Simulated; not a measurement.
# Y4Sn2, r2SCAN: a self-consistent calculation at fixed positions

Program: an electronic-structure code (development build), plane waves with its own PAW datasets. The cell is a known structure type with other elements put in, at an estimated volume. It was generated, and needn't be a real material.

## Input

Lengths are in Å, energies in eV and positions fractional. Keys for the starting density, mixing and convergence are left out.

```yaml
crystal:
  lattice:
    - [5.424588, 0.0, 0.0]
    - [-2.712294, 4.697835, 0.0]
    - [0.0, 0.0, 6.859023]
  atoms:
    - { symbol: "Y", position: [0.3333, 0.6667, 0.75] }
    - { symbol: "Y", position: [0.6666, 0.3333, 0.25] }
    - { symbol: Sn, position: [0.3333, 0.6667, 0.25] }
    - { symbol: Sn, position: [0.6666, 0.3333, 0.75] }
    - { symbol: "Y", position: [0.0, 0.0, 0.0] }
    - { symbol: "Y", position: [0.0, 0.0, 0.5] }
kpoints:
  mp_grid: { grid: [4, 4, 3], shift: [0.0, 0.0, 0.0] }
magnetization:
  spin_polarized: false
scf:
  occupations: { method: tetrahedron }
  lower_state_search: "off"
hamiltonian:
  pseudopotentials: { kind: paw }
  xc: r2scan
basis:
  ecutwfc: 500
```

## Result

- Free energy: -27519.9032 eV per cell, -4586.6505 eV per atom (its zero depends on the PAW datasets)
- Valence electrons: 72
- k-points at the start of the run: 14
- Spin: not polarised

Electrons near each atom are the smooth valence density's integral over a sphere (radii in Å: Y 1.40, Sn 1.40). The spheres may overlap, only waves up to 11 Å⁻¹ are summed, and the values aren't ionic charges.

| Atom | Electrons |
|---|---|
| Y 1 | 8.83 |
| Y 2 | 8.83 |
| Sn 3 | 12.31 |
| Sn 4 | 12.31 |
| Y 5 | 8.84 |
| Y 6 | 8.84 |

Long-wave Fourier components of the smooth valence density, as its integral over the cell times exp(-iG·r), in electrons:

| h k l | d, Å | Re | Im |
|---|---|---|---|
| 0 1 0 | 4.698 | -3.23 | 0.00 |
| 1 0 0 | 4.698 | -3.24 | -0.01 |
| 1 -1 0 | 4.698 | -3.24 | -0.01 |
| 0 1 1 | 3.876 | 5.61 | 0.00 |
| 0 1 -1 | 3.876 | -5.61 | 0.00 |
| 1 0 1 | 3.876 | -5.61 | 0.00 |
| 1 0 -1 | 3.876 | 5.61 | 0.00 |
| 1 -1 1 | 3.876 | 5.61 | 0.00 |
| 1 -1 -1 | 3.876 | -5.61 | 0.00 |
| 0 0 2 | 3.429 | -18.5 | 0.00 |
| 0 1 2 | 2.770 | 21.6 | 0.00 |
| 0 1 -2 | 2.770 | 21.6 | 0.00 |
| 1 0 2 | 2.770 | 21.6 | 0.00 |
| 1 0 -2 | 2.770 | 21.6 | 0.00 |

This state isn't known to be the ground state.
